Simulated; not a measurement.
# K4TlP2, r2SCAN: a self-consistent calculation at fixed positions

Program: an electronic-structure code (development build), plane waves with its own PAW datasets. The cell is a known structure type with other elements put in, at an estimated volume. It was generated, and needn't be a real material.

## Input

Lengths are in Å, energies in eV and positions fractional. Keys for the starting density, mixing and convergence are left out.

```yaml
crystal:
  lattice:
    - [2.874943, 4.979548, 0.0]
    - [-2.874943, 4.979548, 0.0]
    - [0.0, -3.319695, 9.117418]
  atoms:
    - { symbol: K, position: [0.3891, 0.3891, 0.1673] }
    - { symbol: K, position: [0.6109, 0.6109, 0.8327] }
    - { symbol: Tl, position: [0.0, 0.0, 0.0] }
    - { symbol: P, position: [0.0883, 0.0883, 0.2649] }
    - { symbol: P, position: [0.9117, 0.9117, 0.7351] }
    - { symbol: K, position: [0.208, 0.208, 0.624] }
    - { symbol: K, position: [0.792, 0.792, 0.376] }
kpoints:
  mp_grid: { grid: [4, 4, 2], shift: [0.5, 0.5, 0.0] }
magnetization:
  spin_polarized: false
scf:
  occupations: { method: fermi_dirac, width: 0.0658 }
  lower_state_search: "off"
hamiltonian:
  pseudopotentials: { kind: paw }
  xc: r2scan
basis:
  ecutwfc: 500
```

## Result

- Free energy: -19148.9328 eV per cell, -2735.5618 eV per atom (its zero depends on the PAW datasets)
- Energy extrapolated to zero smearing: -19148.9056 eV per cell
- Valence electrons: 59
- k-points at the start of the run: 12
- Spin: not polarised

Electrons near each atom are the smooth valence density's integral over a sphere (radii in Å: K 1.40, Tl 1.40, P 1.39). The spheres may overlap, only waves up to 11 Å⁻¹ are summed, and the values aren't ionic charges.

| Atom | Electrons |
|---|---|
| K 1 | 7.83 |
| K 2 | 7.83 |
| Tl 3 | 11.46 |
| P 4 | 4.36 |
| P 5 | 4.36 |
| K 6 | 7.83 |
| K 7 | 7.83 |

Long-wave Fourier components of the smooth valence density, as its integral over the cell times exp(-iG·r), in electrons:

| h k l | d, Å | Re | Im |
|---|---|---|---|
| 0 0 1 | 9.117 | 7.59 | 0.00 |
| 1 0 0 | 4.899 | 9.24 | 0.00 |
| 1 1 -1 | 4.899 | 9.23 | 0.00 |
| 0 1 0 | 4.899 | 9.24 | 0.00 |
| 1 0 -1 | 4.679 | 3.62 | 0.00 |
| 1 1 0 | 4.679 | 3.61 | 0.00 |
| 0 1 -1 | 4.679 | 3.62 | 0.00 |
| 0 0 2 | 4.559 | -3.92 | 0.00 |
| 1 0 1 | 4.025 | -0.29 | 0.00 |
| 0 1 1 | 4.025 | -0.29 | 0.00 |
| 1 1 -2 | 4.025 | -0.30 | 0.00 |
| 1 1 1 | 3.682 | 25.9 | 0.00 |
| 1 0 -2 | 3.682 | 25.9 | 0.00 |
| 0 1 -2 | 3.682 | 25.9 | 0.00 |

This state isn't known to be the ground state.
